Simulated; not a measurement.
# Cd4P6I2Zn, PBE: a self-consistent calculation at fixed positions

Program: an electronic-structure code (development build), plane waves with its own PAW datasets. The cell is a crystal's, with a point defect. It was generated, and needn't be a real material.

## Input

Lengths are in Å, energies in eV and positions fractional. Keys for the starting density, mixing and convergence are left out.

```yaml
crystal:
  lattice:
    - [4.222736, 4.73563, -0.028406]
    - [4.158972, -4.679319, 0.057443]
    - [1.274727, 0.076859, -7.487062]
  atoms:
    - { symbol: Cd, position: [0.146091, 0.852846, 0.004118] }
    - { symbol: Cd, position: [0.871011, 0.12917, 0.510354] }
    - { symbol: Cd, position: [0.621829, 0.353902, 0.92996] }
    - { symbol: Cd, position: [0.356289, 0.636696, 0.436388] }
    - { symbol: P, position: [0.168009, 0.116343, 0.666421] }
    - { symbol: P, position: [0.065303, 0.181356, 0.187971] }
    - { symbol: P, position: [0.020401, 0.464092, 0.934019] }
    - { symbol: P, position: [0.465179, 0.033516, 0.46818] }
    - { symbol: P, position: [0.429268, 0.334413, 0.216957] }
    - { symbol: P, position: [0.326459, 0.439943, 0.7645] }
    - { symbol: I, position: [0.63227, 0.885234, 0.933503] }
    - { symbol: I, position: [0.856335, 0.597001, 0.453338] }
    - { symbol: Zn, position: [0.099386, 0.74162, 0.69617] }
kpoints:
  mp_grid: { grid: [3, 3, 3], shift: [0.0, 0.5, 0.5] }
magnetization:
  spin_polarized: false
scf:
  occupations: { method: fermi_dirac }
  lower_state_search: "off"
hamiltonian:
  pseudopotentials: { kind: paw }
  xc: pbe
basis:
  ecutwfc: 420
```

## Result

- Free energy: -55895.3248 eV per cell, -4299.6404 eV per atom (its zero depends on the PAW datasets)
- Energy extrapolated to zero smearing: -55895.2562 eV per cell
- Valence electrons: 156
- k-points at the start of the run: 14
- Spin: not polarised

Electrons near each atom are the smooth valence density's integral over a sphere (radii in Å: Cd 1.40, P 1.39, I 1.40, Zn 1.40). The spheres may overlap, only waves up to 11 Å⁻¹ are summed, and the values aren't ionic charges.

| Atom | Electrons |
|---|---|
| Cd 1 | 18.76 |
| Cd 2 | 18.88 |
| Cd 3 | 18.94 |
| Cd 4 | 18.80 |
| P 5 | 4.66 |
| P 6 | 4.34 |
| P 7 | 4.67 |
| P 8 | 4.35 |
| P 9 | 4.42 |
| P 10 | 4.67 |
| I 11 | 15.10 |
| I 12 | 15.12 |
| Zn 13 | 11.63 |

Long-wave Fourier components of the smooth valence density, as its integral over the cell times exp(-iG·r), in electrons:

| h k l | d, Å | Re | Im |
|---|---|---|---|
| 0 0 1 | 7.490 | -4.12 | 14.4 |
| 1 0 0 | 6.244 | 7.46 | 1.78 |
| 0 1 0 | 6.180 | -2.05 | 17.0 |
| 1 0 1 | 5.154 | -20.1 | 1.93 |
| 0 1 1 | 5.050 | 10.5 | 3.17 |
| 1 -1 0 | 4.707 | -13.1 | -6.23 |
| 0 1 -1 | 4.527 | 13.4 | -6.15 |
| 1 0 -1 | 4.504 | -12.0 | -4.08 |
| 1 1 0 | 4.134 | 38.2 | 8.82 |
| 1 -1 1 | 4.018 | 8.64 | -35.9 |
| 1 -1 -1 | 3.953 | -7.76 | -24.9 |
| 1 1 1 | 3.900 | -11.5 | 7.85 |
| 0 0 2 | 3.745 | 57.4 | 27.8 |
| 1 0 2 | 3.424 | -13.9 | -5.41 |

This state isn't known to be the ground state.
